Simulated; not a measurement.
# In4CoGaHo, r2SCAN: a self-consistent calculation at fixed positions

Program: an electronic-structure code (development build), plane waves with its own PAW datasets. The cell is a crystal's, with a point defect. It was generated, and needn't be a real material.

## Input

Lengths are in Å, energies in eV and positions fractional. Keys for the starting density, mixing and convergence are left out.

```yaml
crystal:
  lattice:
    - [4.493519, -0.028456, 0.010099]
    - [-0.028456, 4.537221, 0.017993]
    - [0.016461, 0.029326, 7.338855]
  atoms:
    - { symbol: In, position: [0.985325, 0.505256, 0.319483] }
    - { symbol: In, position: [0.524899, 0.02307, 0.319263] }
    - { symbol: In, position: [0.986442, 0.520465, 0.699258] }
    - { symbol: In, position: [0.475588, 0.961015, 0.662027] }
    - { symbol: Co, position: [0.996488, 0.996327, 0.523884], spin: 3.0 }
    - { symbol: Ga, position: [0.492467, 0.489605, 0.004832] }
    - { symbol: Ho, position: [0.023467, 0.003778, 0.009038], spin: -4.0 }
kpoints:
  mp_grid: { grid: [4, 4, 3], shift: [0.5, 0.0, 0.0] }
magnetization:
  spin_polarized: true
  magnetic_field: 94.2
scf:
  occupations: { method: fermi_dirac }
hamiltonian:
  pseudopotentials: { kind: paw }
  xc: r2scan
basis:
  ecutwfc: 500
```

## Result

- Free energy: -42702.3164 eV per cell, -6100.3309 eV per atom (its zero depends on the PAW datasets)
- Energy extrapolated to zero smearing: -42702.2471 eV per cell
- Valence electrons: 103
- k-points at the start of the run: 24
- Spin: collinear
- Total spin moment of the cell: about 3.7 μB

Electrons near each atom are the smooth valence density's integral over a sphere (radii in Å: In 1.40, Co 1.39, Ga 1.40, Ho 1.40). The spheres may overlap, only waves up to 11 Å⁻¹ are summed, and the values aren't ionic charges. The spin moments are the program's own, from other spheres that don't overlap.

| Atom | Electrons | Spin moment, μB |
|---|---|---|
| In 1 | 11.57 | 0.00 |
| In 2 | 11.65 | 0.00 |
| In 3 | 11.62 | 0.00 |
| In 4 | 11.72 | 0.00 |
| Co 5 | 16.91 | -0.02 |
| Ga 6 | 11.84 | -0.01 |
| Ho 7 | 18.82 | 3.72 |

Long-wave Fourier components of the smooth valence density, as its integral over the cell times exp(-iG·r), in electrons:

| h k l | d, Å | Re | Im |
|---|---|---|---|
| 0 0 1 | 7.339 | -4.37 | 0.82 |
| 0 1 0 | 4.537 | 20.5 | 1.81 |
| 1 0 0 | 4.493 | 20.7 | -0.87 |
| 0 1 1 | 3.873 | -14.5 | -1.91 |
| 0 1 -1 | 3.845 | -6.49 | -3.03 |
| 1 0 1 | 3.840 | -4.75 | -1.09 |
| 1 0 -1 | 3.824 | -9.32 | -6.01 |
| 0 0 2 | 3.669 | 16.0 | -6.10 |
| 1 -1 0 | 3.213 | 4.63 | -3.81 |
| 1 1 0 | 3.172 | 5.23 | -1.57 |
| 1 -1 -1 | 2.946 | 22.1 | -2.38 |
| 1 -1 1 | 2.941 | 22.2 | -0.18 |
| 1 1 1 | 2.921 | 25.0 | 0.01 |
| 1 1 -1 | 2.903 | 17.8 | -2.29 |

This state isn't known to be the ground state. An open f shell has many self-consistent states, and a run often ends in a higher one.
